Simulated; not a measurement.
# Co3S2Ni2, RPBE with spin-orbit coupling: a self-consistent calculation at fixed positions

Program: an electronic-structure code (development build), plane waves with its own PAW datasets. The cell is a known structure type with other elements put in, at an estimated volume. It was generated, and needn't be a real material.

## Input

Lengths are in Å, energies in eV and positions fractional. Keys for the starting density, mixing and convergence are left out.

```yaml
crystal:
  lattice:
    - [2.413078, 4.179569, 0.0]
    - [-2.413078, 4.179569, 0.0]
    - [0.0, -2.786376, 3.941891]
  atoms:
    - { symbol: Co, position: [0.0, 0.0, 0.5], spin: 3, spin_axis: [0.0, -0.57722, 0.81659] }
    - { symbol: Co, position: [0.5, 0.0, 0.5], spin: 3, spin_axis: [0.0, -0.57722, 0.81659] }
    - { symbol: Co, position: [0.0, 0.5, 0.5], spin: 3, spin_axis: [0.0, -0.57722, 0.81659] }
    - { symbol: S, position: [0.283, 0.283, 0.849] }
    - { symbol: S, position: [0.717, 0.717, 0.151] }
    - { symbol: Ni, position: [0.5, 0.5, 0.5], spin: 2, spin_axis: [0.0, -0.57722, 0.81659] }
    - { symbol: Ni, position: [0.0, 0.0, 0.0], spin: 2, spin_axis: [0.0, -0.57722, 0.81659] }
kpoints:
  mp_grid: { grid: [5, 5, 5], shift: [0.0, 0.0, 0.0] }
magnetization:
  noncollinear: true
  spin_orbit: true
scf:
  occupations: { method: methfessel_paxton, width: 0.2757 }
hamiltonian:
  pseudopotentials: { kind: paw_fr }
  xc: rpbe
basis:
  ecutwfc: 420
```

## Result

- Free energy: -28891.7949 eV per cell, -4127.3993 eV per atom (its zero depends on the PAW datasets)
- Energy extrapolated to zero smearing: -28891.7989 eV per cell
- Valence electrons: 99
- k-points at the start of the run: 39
- Spin: spinor wavefunctions
- Total spin moment of the cell: about (0.0, 0.1, 1.5) μB

Electrons near each atom are the smooth valence density's integral over a sphere (radii in Å: Co 1.39, S 1.32, Ni 1.38). The spheres may overlap, only waves up to 11 Å⁻¹ are summed, and the values aren't ionic charges. The spin moments are the program's own, under a smooth weight round each atom that overlaps its neighbours', so an atom can show some of a neighbour's spin and they needn't add up to the total.

| Atom | Electrons | Spin moment (x, y, z), μB |
|---|---|---|
| Co 1 | 18.11 | 0.00, 0.01, 0.30 |
| Co 2 | 18.11 | 0.00, 0.01, 0.30 |
| Co 3 | 18.11 | 0.00, 0.01, 0.30 |
| S 4 | 6.32 | 0.00, 0.00, 0.05 |
| S 5 | 6.32 | 0.00, 0.00, 0.05 |
| Ni 6 | 17.76 | 0.00, 0.00, 0.17 |
| Ni 7 | 17.71 | 0.00, 0.01, 0.42 |

Long-wave Fourier components of the smooth valence density, as its integral over the cell times exp(-iG·r), in electrons:

| h k l | d, Å | Re | Im |
|---|---|---|---|
| 0 0 1 | 3.942 | -38.2 | 0.00 |
| 0 1 0 | 3.941 | 12.6 | 0.00 |
| 1 0 0 | 3.941 | 12.6 | 0.00 |
| 1 1 -1 | 3.941 | 12.6 | 0.00 |
| 1 1 0 | 3.413 | 9.67 | 0.00 |
| 0 1 -1 | 3.413 | 9.67 | 0.00 |
| 1 0 -1 | 3.413 | 9.67 | 0.00 |
| 0 1 1 | 2.414 | 15.2 | 0.00 |
| 1 0 1 | 2.414 | 15.2 | 0.00 |
| 1 1 -2 | 2.414 | 15.2 | 0.00 |
| 1 -1 0 | 2.413 | 16.2 | 0.00 |
| 1 2 -1 | 2.413 | 16.2 | 0.00 |
| 2 1 -1 | 2.413 | 16.2 | 0.00 |
| 1 1 1 | 2.058 | 8.29 | 0.00 |

This state isn't known to be the ground state.
